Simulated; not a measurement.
# BSi3Ag4Nd2, PBEsol: a self-consistent calculation at fixed positions

Program: an electronic-structure code (development build), plane waves with its own PAW datasets. The cell is a crystal's, with a point defect. It was generated, and needn't be a real material.

## Input

Lengths are in Å, energies in eV and positions fractional. Keys for the starting density, mixing and convergence are left out.

```yaml
crystal:
  lattice:
    - [-2.082405, 2.011335, 5.190088]
    - [4.126893, -0.076803, 0.015322]
    - [-0.153607, 8.327748, -0.171796]
  atoms:
    - { symbol: B, position: [0.787675, 0.415902, 0.303984] }
    - { symbol: Si, position: [0.786761, 0.399906, 0.812923] }
    - { symbol: Si, position: [0.229868, 0.572047, 0.182624] }
    - { symbol: Si, position: [0.285612, 0.631587, 0.657001] }
    - { symbol: Ag, position: [0.473026, 0.241269, 0.649581] }
    - { symbol: Ag, position: [0.516357, 0.29437, 0.077273] }
    - { symbol: Ag, position: [0.507561, 0.753282, 0.886419] }
    - { symbol: Ag, position: [0.5092, 0.802063, 0.36853] }
    - { symbol: Nd, position: [0.97985, 0.967699, 0.000943] }
    - { symbol: Nd, position: [0.946446, 0.993842, 0.507228] }
kpoints:
  mp_grid: { grid: [4, 5, 3], shift: [0.0, 0.0, 0.5] }
magnetization:
  spin_polarized: false
scf:
  occupations: { method: fermi_dirac }
  lower_state_search: "off"
hamiltonian:
  pseudopotentials: { kind: paw }
  xc: pbesol
basis:
  ecutwfc: 420
```

## Result

- Free energy: -46574.9050 eV per cell, -4657.4905 eV per atom (its zero depends on the PAW datasets)
- Energy extrapolated to zero smearing: -46574.2873 eV per cell
- Valence electrons: 119
- k-points at the start of the run: 31
- Spin: not polarised

Electrons near each atom are the smooth valence density's integral over a sphere (radii in Å: B 1.15, Si 1.40, Ag 1.40, Nd 1.40). The spheres may overlap, only waves up to 11 Å⁻¹ are summed, and the values aren't ionic charges.

| Atom | Electrons |
|---|---|
| B 1 | 2.33 |
| Si 2 | 3.77 |
| Si 3 | 3.53 |
| Si 4 | 3.77 |
| Ag 5 | 18.48 |
| Ag 6 | 18.55 |
| Ag 7 | 18.51 |
| Ag 8 | 18.29 |
| Nd 9 | 11.54 |
| Nd 10 | 11.50 |

Long-wave Fourier components of the smooth valence density, as its integral over the cell times exp(-iG·r), in electrons:

| h k l | d, Å | Re | Im |
|---|---|---|---|
| 0 0 1 | 7.843 | 6.55 | 5.39 |
| 1 0 1 | 5.243 | -2.54 | -2.96 |
| 1 0 0 | 5.237 | -43.9 | 5.12 |
| 0 0 2 | 3.921 | 17.2 | 1.58 |
| 0 1 0 | 3.846 | 12.5 | 2.01 |
| 1 -1 0 | 3.830 | 12.5 | 2.15 |
| 1 0 2 | 3.812 | 3.13 | 1.38 |
| 1 0 -1 | 3.805 | -7.28 | 5.23 |
| 1 -1 1 | 3.676 | 10.1 | -2.34 |
| 0 1 1 | 3.581 | -1.54 | -1.01 |
| 0 1 -1 | 3.338 | -11.7 | -1.37 |
| 1 -1 -1 | 3.246 | -0.84 | -8.57 |
| 1 -1 2 | 2.984 | -28.3 | -7.67 |
| 0 1 2 | 2.876 | -31.4 | 5.38 |

This state isn't known to be the ground state.
